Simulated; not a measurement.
# O4SbClBi2, PBE: a self-consistent calculation at fixed positions

Program: an electronic-structure code (development build), plane waves with its own PAW datasets. The cell is a known structure type with other elements put in, then strained and with its atoms displaced. It was generated, and needn't be a real material.

## Input

Lengths are in Å, energies in eV and positions fractional. Keys for the starting density, mixing and convergence are left out.

```yaml
crystal:
  lattice:
    - [3.845337, -0.003622, 0.001836]
    - [-0.003622, 3.843091, 0.001954]
    - [0.004226, 0.004499, 8.856444]
  atoms:
    - { symbol: O, position: [0.520518, 0.990123, 0.840535] }
    - { symbol: O, position: [0.062729, 0.483928, 0.839473] }
    - { symbol: O, position: [0.446765, 0.024639, 0.158185] }
    - { symbol: O, position: [0.975584, 0.448428, 0.177308] }
    - { symbol: Sb, position: [0.966504, 0.997229, 0.013541] }
    - { symbol: Cl, position: [0.962287, 0.025498, 0.497852] }
    - { symbol: Bi, position: [0.471474, 0.476118, 0.71398] }
    - { symbol: Bi, position: [0.502143, 0.524268, 0.311191] }
kpoints:
  mp_grid: { grid: [5, 5, 2], shift: [0.5, 0.5, 0.5] }
magnetization:
  spin_polarized: false
scf:
  occupations: { method: fermi_dirac }
  lower_state_search: "off"
hamiltonian:
  pseudopotentials: { kind: paw }
  xc: pbe
basis:
  ecutwfc: 420
```

## Result

- Free energy: -34624.9159 eV per cell, -4328.1145 eV per atom (its zero depends on the PAW datasets)
- Energy extrapolated to zero smearing: -34624.9150 eV per cell
- Valence electrons: 76
- k-points at the start of the run: 25
- Spin: not polarised

Electrons near each atom are the smooth valence density's integral over a sphere (radii in Å: O 0.95, Sb 1.40, Cl 1.28, Bi 1.40). The spheres may overlap, only waves up to 11 Å⁻¹ are summed, and the values aren't ionic charges.

| Atom | Electrons |
|---|---|
| O 1 | 5.66 |
| O 2 | 5.73 |
| O 3 | 5.63 |
| O 4 | 5.65 |
| Sb 5 | 12.85 |
| Cl 6 | 6.22 |
| Bi 7 | 12.98 |
| Bi 8 | 12.65 |

Long-wave Fourier components of the smooth valence density, as its integral over the cell times exp(-iG·r), in electrons:

| h k l | d, Å | Re | Im |
|---|---|---|---|
| 0 0 1 | 8.856 | 11.1 | -0.85 |
| 0 0 2 | 4.428 | -11.0 | 1.54 |
| 1 0 0 | 3.845 | -4.65 | -0.51 |
| 0 1 0 | 3.843 | -3.93 | -3.09 |
| 1 0 1 | 3.528 | 12.6 | -1.81 |
| 0 1 1 | 3.527 | 12.5 | -1.74 |
| 1 0 -1 | 3.526 | 8.20 | 2.03 |
| 0 1 -1 | 3.524 | 11.0 | 0.71 |
| 0 0 3 | 2.952 | -0.77 | -3.89 |
| 1 0 2 | 2.905 | 22.6 | 1.14 |
| 0 1 2 | 2.904 | 21.8 | -2.78 |
| 1 0 -2 | 2.902 | 22.7 | 7.49 |
| 0 1 -2 | 2.901 | 27.4 | 4.90 |
| 1 -1 0 | 2.721 | 9.08 | 5.44 |

This state isn't known to be the ground state.
